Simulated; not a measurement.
# P2Na4Be, B3LYP: a self-consistent calculation at fixed positions

Program: an electronic-structure code (development build), plane waves with its own PAW datasets. The cell is a known structure type with other elements put in, at an estimated volume. It was generated, and needn't be a real material.

## Input

Lengths are in Å, energies in eV and positions fractional. Keys for the starting density, mixing and convergence are left out.

```yaml
crystal:
  lattice:
    - [4.951921, 0.0, 0.0]
    - [-2.47596, 4.288489, 0.0]
    - [0.0, -2.85899, 7.423743]
  atoms:
    - { symbol: P, position: [0.07885, 0.1577, 0.23655] }
    - { symbol: P, position: [0.92115, 0.8423, 0.76345] }
    - { symbol: Na, position: [0.37662, 0.75324, 0.12986] }
    - { symbol: Na, position: [0.62338, 0.24676, 0.87014] }
    - { symbol: Na, position: [0.20862, 0.41724, 0.62586] }
    - { symbol: Na, position: [0.79138, 0.58276, 0.37414] }
    - { symbol: Be, position: [0.0, 0.0, 0.0] }
kpoints:
  mp_grid: { grid: [3, 3, 1], shift: [0, 0, 0] }
magnetization:
  spin_polarized: false
scf:
  occupations: { method: fermi_dirac }
hamiltonian:
  pseudopotentials: { kind: paw }
  xc: b3lyp
basis:
  ecutwfc: 420
```

## Result

The hybrid ran on the mesh above. Its free energy and density were then corrected to a 4×5×3 mesh, by adding the change that a BLYP run showed between the two meshes.

- Free energy: -7575.4100 eV per cell, -1082.2014 eV per atom (its zero depends on the PAW datasets)
- Valence electrons: 48
- k-points at the start of the run: 4
- Spin: not polarised

Electrons near each atom are the smooth valence density's integral over a sphere (radii in Å: P 1.39, Na 1.40, Be 1.31). The spheres may overlap, only waves up to 11 Å⁻¹ are summed, and the values aren't ionic charges.

| Atom | Electrons |
|---|---|
| P 1 | 4.72 |
| P 2 | 4.72 |
| Na 3 | 8.27 |
| Na 4 | 8.27 |
| Na 5 | 8.26 |
| Na 6 | 8.26 |
| Be 7 | 2.98 |

Long-wave Fourier components of the smooth valence density, as its integral over the cell times exp(-iG·r), in electrons:

| h k l | d, Å | Re | Im |
|---|---|---|---|
| 0 0 1 | 7.424 | 2.08 | 0.00 |
| 0 1 -1 | 4.211 | 0.06 | 0.00 |
| 1 0 0 | 4.211 | 0.06 | 0.00 |
| 1 -1 0 | 4.211 | 0.06 | 0.00 |
| 1 -1 1 | 4.002 | -8.04 | 0.00 |
| 1 0 -1 | 4.002 | -8.04 | 0.00 |
| 0 1 0 | 4.002 | -8.04 | 0.00 |
| 0 0 2 | 3.712 | -5.75 | 0.00 |
| 0 1 -2 | 3.397 | -7.99 | 0.00 |
| 1 0 1 | 3.397 | -8.00 | 0.00 |
| 1 -1 -1 | 3.397 | -8.00 | 0.00 |
| 1 -1 2 | 3.089 | 20.6 | 0.00 |
| 0 1 1 | 3.089 | 20.6 | 0.00 |
| 1 0 -2 | 3.089 | 20.6 | 0.00 |

This state isn't known to be the ground state.
